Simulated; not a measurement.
# Tl2Al4, r2SCAN: a self-consistent calculation at fixed positions

Program: an electronic-structure code (development build), plane waves with its own PAW datasets. The cell is a known structure type with other elements put in, then strained and with its atoms displaced. It was generated, and needn't be a real material.

## Input

Lengths are in Å, energies in eV and positions fractional. Keys for the starting density, mixing and convergence are left out.

```yaml
crystal:
  lattice:
    - [-0.040944, 3.684872, 3.727247]
    - [3.511595, 0.030776, 3.655526]
    - [3.606314, 3.707871, -0.063943]
  atoms:
    - { symbol: Tl, position: [0.966056, 0.929739, 0.053896] }
    - { symbol: Tl, position: [0.21685, 0.334423, 0.185106] }
    - { symbol: Al, position: [0.580977, 0.732119, 0.673905] }
    - { symbol: Al, position: [0.042359, 0.761019, 0.593311] }
    - { symbol: Al, position: [0.68947, 0.666303, 0.072602] }
    - { symbol: Al, position: [0.617692, 0.191947, 0.575416] }
kpoints:
  mp_grid: { grid: [4, 4, 4], shift: [0.0, 0.0, 0.0] }
magnetization:
  spin_polarized: false
scf:
  occupations: { method: gaussian, width: 0.0857 }
  lower_state_search: "off"
hamiltonian:
  pseudopotentials: { kind: paw }
  xc: r2scan
basis:
  ecutwfc: 500
```

## Result

- Free energy: -25070.2974 eV per cell, -4178.3829 eV per atom (its zero depends on the PAW datasets)
- Energy extrapolated to zero smearing: -25070.2901 eV per cell
- Valence electrons: 38
- k-points at the start of the run: 36
- Spin: not polarised

Electrons near each atom are the smooth valence density's integral over a sphere (radii in Å: Tl 1.40, Al 1.40). The spheres may overlap, only waves up to 11 Å⁻¹ are summed, and the values aren't ionic charges.

| Atom | Electrons |
|---|---|
| Tl 1 | 11.81 |
| Tl 2 | 11.64 |
| Al 3 | 2.66 |
| Al 4 | 2.74 |
| Al 5 | 2.81 |
| Al 6 | 2.58 |

Long-wave Fourier components of the smooth valence density, as its integral over the cell times exp(-iG·r), in electrons:

| h k l | d, Å | Re | Im |
|---|---|---|---|
| 0 0 1 | 4.296 | 10.7 | -9.54 |
| 1 0 0 | 4.259 | 9.60 | -4.51 |
| 1 1 1 | 4.197 | 6.00 | 9.74 |
| 0 1 0 | 4.149 | 3.44 | -1.46 |
| 1 1 0 | 3.721 | -1.74 | 7.98 |
| 1 0 1 | 3.681 | 1.11 | -6.05 |
| 0 1 1 | 3.577 | -1.48 | 2.52 |
| 1 0 -1 | 2.628 | 10.9 | 1.99 |
| 2 1 1 | 2.620 | 10.8 | 4.51 |
| 0 1 -1 | 2.614 | 7.61 | -0.63 |
| 1 1 2 | 2.585 | 11.1 | 2.85 |
| 1 -1 0 | 2.546 | 9.88 | 2.46 |
| 1 2 1 | 2.532 | 9.30 | 1.37 |
| 1 1 -1 | 2.259 | -0.60 | 0.64 |

This state isn't known to be the ground state.
